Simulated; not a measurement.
# BaTiO3HgEu, r2SCAN: a self-consistent calculation at fixed positions

Program: an electronic-structure code (development build), plane waves with its own PAW datasets. The cell is a stack of two films. It was generated, and needn't be a real material.

## Input

Lengths are in Å, energies in eV and positions fractional. Keys for the starting density, mixing and convergence are left out.

```yaml
crystal:
  lattice:
    - [3.837026, -0.093452, -0.055846]
    - [-0.088113, 3.838252, -0.087434]
    - [-0.120154, -0.187948, 8.849194]
  atoms:
    - { symbol: Ba, position: [0.397855, 0.416503, 0.353583], spin: 0.0 }
    - { symbol: Ti, position: [0.921885, 0.962251, 0.11049], spin: 1.0 }
    - { symbol: O, position: [0.954814, 0.938216, 0.374646], spin: 0.0 }
    - { symbol: O, position: [0.410585, 0.941974, 0.121133], spin: 0.0 }
    - { symbol: O, position: [0.897293, 0.409689, 0.147665], spin: 0.0 }
    - { symbol: Hg, position: [0.996818, 0.223509, 0.622216], spin: 0.0 }
    - { symbol: Eu, position: [0.496756, 0.73792, 0.810238], spin: 7.0 }
kpoints:
  mp_grid: { grid: [5, 5, 2], shift: [0.5, 0.0, 0.0] }
magnetization:
  spin_polarized: true
  magnetic_field: -9.56
scf:
  occupations: { method: fermi_dirac }
hamiltonian:
  pseudopotentials: { kind: paw }
  xc: r2scan
basis:
  ecutwfc: 500
```

## Result

- Free energy: -32788.9317 eV per cell, -4684.1331 eV per atom (its zero depends on the PAW datasets)
- Energy extrapolated to zero smearing: -32788.8893 eV per cell
- Valence electrons: 77
- k-points at the start of the run: 26
- Spin: collinear
- Total spin moment of the cell: about -8.2 μB

Electrons near each atom are the smooth valence density's integral over a sphere (radii in Å: Ba 1.40, Ti 1.40, O 0.95, Hg 1.40, Eu 1.40). The spheres may overlap, only waves up to 11 Å⁻¹ are summed, and the values aren't ionic charges. The spin moments are the program's own, from other spheres that don't overlap.

| Atom | Electrons | Spin moment, μB |
|---|---|---|
| Ba 1 | 7.50 | -0.01 |
| Ti 2 | 11.91 | -0.17 |
| O 3 | 5.63 | -0.04 |
| O 4 | 5.76 | 0.03 |
| O 5 | 5.79 | 0.01 |
| Hg 6 | 18.69 | -0.02 |
| Eu 7 | 14.84 | -6.93 |

Long-wave Fourier components of the smooth valence density, as its integral over the cell times exp(-iG·r), in electrons:

| h k l | d, Å | Re | Im |
|---|---|---|---|
| 0 0 1 | 8.840 | -0.90 | 0.68 |
| 0 0 2 | 4.420 | -9.96 | -15.6 |
| 1 0 0 | 3.833 | 11.4 | 2.82 |
| 0 1 0 | 3.832 | 10.7 | -2.51 |
| 0 1 -1 | 3.575 | 4.83 | 19.5 |
| 1 0 -1 | 3.555 | -12.4 | 8.89 |
| 1 0 1 | 3.479 | -8.66 | -2.59 |
| 0 1 1 | 3.460 | 3.26 | 10.8 |
| 0 1 -2 | 2.962 | 22.0 | 2.61 |
| 0 0 3 | 2.947 | -4.58 | -10.7 |
| 1 0 -2 | 2.939 | 3.53 | 23.2 |
| 1 0 2 | 2.854 | 12.0 | -21.7 |
| 0 1 2 | 2.833 | -13.8 | -13.5 |
| 1 -1 0 | 2.778 | 7.44 | 21.0 |

This state isn't known to be the ground state.
